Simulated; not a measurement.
# Ca4Mg8, a composed functional: a self-consistent calculation at fixed positions

Program: an electronic-structure code (development build), plane waves with its own PAW datasets. The cell matches entry 4313238 of the Crystallography Open Database, at 0.979 times its volume per atom.

## Input

Lengths are in Å, energies in eV and positions fractional. Keys for the starting density, mixing and convergence are left out.

```yaml
crystal:
  lattice:
    - [3.108456, 5.384, 0.0]
    - [-3.108456, 5.384, 0.0]
    - [0.0, 0.0, 10.085294]
  atoms:
    - { symbol: Ca, position: [0.3333, 0.3334, 0.0619] }
    - { symbol: Ca, position: [0.6666, 0.6667, 0.5619] }
    - { symbol: Ca, position: [0.3333, 0.3334, 0.4381] }
    - { symbol: Ca, position: [0.6667, 0.6667, 0.9381] }
    - { symbol: Mg, position: [0.0, 0.0, 0.0] }
    - { symbol: Mg, position: [0.0, 0.0, 0.5] }
    - { symbol: Mg, position: [0.83129, 0.83129, 0.25] }
    - { symbol: Mg, position: [0.16871, 0.66258, 0.75] }
    - { symbol: Mg, position: [0.33742, 0.83129, 0.25] }
    - { symbol: Mg, position: [0.16871, 0.16871, 0.75] }
    - { symbol: Mg, position: [0.83129, 0.33742, 0.25] }
    - { symbol: Mg, position: [0.66258, 0.16871, 0.75] }
kpoints:
  mp_grid: { grid: [4, 4, 2], shift: [0.0, 0.0, 0.5] }
magnetization:
  spin_polarized: false
scf:
  occupations: { method: fermi_dirac }
  lower_state_search: "off"
hamiltonian:
  pseudopotentials: { kind: paw }
  xc: { exchange: slater, correlation: pbe }
basis:
  ecutwfc: 420
```

## Result

- Free energy: -22121.9594 eV per cell, -1843.4966 eV per atom (its zero depends on the PAW datasets)
- Energy extrapolated to zero smearing: -22121.7954 eV per cell
- Valence electrons: 120
- k-points at the start of the run: 10
- Spin: not polarised

Electrons near each atom are the smooth valence density's integral over a sphere (radii in Å: Ca 1.40, Mg 1.40). The spheres may overlap, only waves up to 11 Å⁻¹ are summed, and the values aren't ionic charges.

| Atom | Electrons |
|---|---|
| Ca 1 | 8.36 |
| Ca 2 | 8.36 |
| Ca 3 | 8.36 |
| Ca 4 | 8.36 |
| Mg 5 | 8.88 |
| Mg 6 | 8.88 |
| Mg 7 | 8.88 |
| Mg 8 | 8.88 |
| Mg 9 | 8.88 |
| Mg 10 | 8.88 |
| Mg 11 | 8.88 |
| Mg 12 | 8.88 |

Long-wave Fourier components of the smooth valence density, as its integral over the cell times exp(-iG·r), in electrons:

| h k l | d, Å | Re | Im |
|---|---|---|---|
| 0 1 0 | 5.384 | 9.50 | 0.01 |
| 1 0 0 | 5.384 | 9.50 | 0.00 |
| 1 1 0 | 5.384 | 9.50 | 0.00 |
| 0 0 2 | 5.043 | -12.2 | 0.00 |
| 0 1 1 | 4.750 | 5.16 | 0.00 |
| 0 1 -1 | 4.750 | -5.16 | 0.00 |
| 1 0 1 | 4.750 | 5.16 | 0.00 |
| 1 0 -1 | 4.750 | -5.15 | 0.00 |
| 1 1 1 | 4.750 | -5.16 | 0.00 |
| 1 1 -1 | 4.750 | 5.15 | 0.00 |
| 0 1 2 | 3.680 | -0.79 | 0.00 |
| 0 1 -2 | 3.680 | -0.79 | 0.00 |
| 1 0 2 | 3.680 | -0.78 | 0.00 |
| 1 0 -2 | 3.680 | -0.78 | 0.00 |

This state isn't known to be the ground state.
